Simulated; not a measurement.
# Hf2Si2Se2SrGeO3, a composed functional: a self-consistent calculation at fixed positions

Program: an electronic-structure code (development build), plane waves with its own PAW datasets. The cell is a stack of two films. It was generated, and needn't be a real material.

## Input

Lengths are in Å, energies in eV and positions fractional. Keys for the starting density, mixing and convergence are left out.

```yaml
crystal:
  lattice:
    - [3.754213, 0.008938, 0.024384]
    - [0.008938, 3.770799, -0.003159]
    - [0.082456, -0.010682, 12.646545]
  atoms:
    - { symbol: Hf, position: [0.058506, 0.226283, 0.480667] }
    - { symbol: Hf, position: [0.561041, 0.722319, 0.13488] }
    - { symbol: Si, position: [0.084299, 0.787368, 0.322022] }
    - { symbol: Si, position: [0.529384, 0.247881, 0.309859] }
    - { symbol: Se, position: [0.02221, 0.221664, 0.079982] }
    - { symbol: Se, position: [0.556285, 0.759823, 0.55027] }
    - { symbol: Sr, position: [0.829252, 0.718238, 0.729207] }
    - { symbol: Ge, position: [0.39083, 0.162383, 0.889401] }
    - { symbol: O, position: [0.359351, 0.274149, 0.734645] }
    - { symbol: O, position: [0.896332, 0.2143, 0.889674] }
    - { symbol: O, position: [0.34433, 0.741685, 0.890773] }
kpoints:
  mp_grid: { grid: [5, 5, 2], shift: [0.0, 0.5, 0.5] }
magnetization:
  spin_polarized: false
scf:
  occupations: { method: fermi_dirac }
  lower_state_search: "off"
hamiltonian:
  pseudopotentials: { kind: paw }
  xc: { exchange: r2scan, correlation: pbe }
basis:
  ecutwfc: 500
```

## Result

- Free energy: -53262.5904 eV per cell, -4842.0537 eV per atom (its zero depends on the PAW datasets)
- Energy extrapolated to zero smearing: -53262.5728 eV per cell
- Valence electrons: 134
- k-points at the start of the run: 25
- Spin: not polarised

Electrons near each atom are the smooth valence density's integral over a sphere (radii in Å: Hf 1.40, Si 1.40, Se 1.40, Sr 1.40, Ge 1.40, O 0.95). The spheres may overlap, only waves up to 11 Å⁻¹ are summed, and the values aren't ionic charges.

| Atom | Electrons |
|---|---|
| Hf 1 | 23.90 |
| Hf 2 | 23.81 |
| Si 3 | 3.44 |
| Si 4 | 3.40 |
| Se 5 | 15.30 |
| Se 6 | 15.39 |
| Sr 7 | 8.23 |
| Ge 8 | 14.58 |
| O 9 | 5.68 |
| O 10 | 5.79 |
| O 11 | 5.91 |

Long-wave Fourier components of the smooth valence density, as its integral over the cell times exp(-iG·r), in electrons:

| h k l | d, Å | Re | Im |
|---|---|---|---|
| 0 0 1 | 12.646 | 5.26 | 0.07 |
| 0 0 2 | 6.323 | 25.9 | -13.4 |
| 0 0 3 | 4.215 | -45.8 | -12.3 |
| 0 1 0 | 3.771 | 7.43 | -8.06 |
| 1 0 0 | 3.754 | -6.84 | -4.28 |
| 0 1 -1 | 3.615 | -6.33 | -0.65 |
| 0 1 1 | 3.612 | 8.21 | 5.59 |
| 1 0 1 | 3.612 | -7.71 | -2.58 |
| 1 0 -1 | 3.586 | -19.2 | 3.08 |
| 1 0 2 | 3.247 | 33.1 | 4.72 |
| 0 1 -2 | 3.241 | -20.5 | -26.1 |
| 0 1 2 | 3.236 | 35.0 | -9.68 |
| 1 0 -2 | 3.210 | -1.56 | -17.9 |
| 0 0 4 | 3.161 | -12.3 | 1.09 |

This state isn't known to be the ground state.
